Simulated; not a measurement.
# Rh2CeAg2, a composed functional: a self-consistent calculation at fixed positions

Program: an electronic-structure code (development build), plane waves with its own PAW datasets. The cell is a known structure type with other elements put in, at an estimated volume. It was generated, and needn't be a real material.

## Input

Lengths are in Å, energies in eV and positions fractional. Keys for the starting density, mixing and convergence are left out.

```yaml
crystal:
  lattice:
    - [0.0, 4.140997, 0.0]
    - [4.140997, 0.0, 0.0]
    - [2.070498, 2.070498, -5.187215]
  atoms:
    - { symbol: Rh, position: [0.378, 0.378, 0.244] }
    - { symbol: Rh, position: [0.622, 0.622, 0.756] }
    - { symbol: Ce, position: [0.0, 0.0, 0.0] }
    - { symbol: Ag, position: [0.75, 0.25, 0.5] }
    - { symbol: Ag, position: [0.25, 0.75, 0.5] }
kpoints:
  mp_grid: { grid: [3, 3, 2], shift: [0, 0, 0] }
magnetization:
  spin_polarized: false
scf:
  occupations: { method: fermi_dirac }
hamiltonian:
  pseudopotentials: { kind: paw }
  xc: { exchange: pbesol, correlation: pbesol, exx: { coeff: 0.116 } }
basis:
  ecutwfc: 420
```

## Result

The hybrid ran on the mesh above. Its free energy and density were then corrected to a 5×5×4 mesh, by adding the change that a PBEsol run showed between the two meshes.

- Free energy: -34256.3057 eV per cell, -6851.2611 eV per atom (its zero depends on the PAW datasets)
- Valence electrons: 84
- k-points at the start of the run: 8
- Spin: not polarised

Electrons near each atom are the smooth valence density's integral over a sphere (radii in Å: Rh 1.40, Ce 1.40, Ag 1.40). The spheres may overlap, only waves up to 11 Å⁻¹ are summed, and the values aren't ionic charges.

| Atom | Electrons |
|---|---|
| Rh 1 | 16.60 |
| Rh 2 | 16.60 |
| Ce 3 | 9.20 |
| Ag 4 | 18.60 |
| Ag 5 | 18.60 |

Long-wave Fourier components of the smooth valence density, as its integral over the cell times exp(-iG·r), in electrons:

| h k l | d, Å | Re | Im |
|---|---|---|---|
| 0 0 1 | 5.187 | -23.3 | 0.00 |
| 0 1 0 | 3.846 | -12.0 | 0.00 |
| 0 1 1 | 3.846 | -12.0 | 0.00 |
| 1 0 0 | 3.846 | -12.0 | 0.00 |
| 1 0 1 | 3.846 | -12.0 | 0.00 |
| 1 1 1 | 2.928 | 0.47 | 0.00 |
| 1 -1 0 | 2.928 | 0.47 | 0.00 |
| 0 1 -1 | 2.654 | 16.3 | 0.00 |
| 1 0 -1 | 2.654 | 16.3 | 0.00 |
| 0 1 2 | 2.654 | 16.3 | 0.00 |
| 1 0 2 | 2.654 | 16.3 | 0.00 |
| 0 0 2 | 2.594 | 7.12 | 0.00 |
| 1 1 0 | 2.550 | 25.9 | 0.00 |
| 1 1 2 | 2.550 | 25.9 | 0.00 |

This state isn't known to be the ground state.
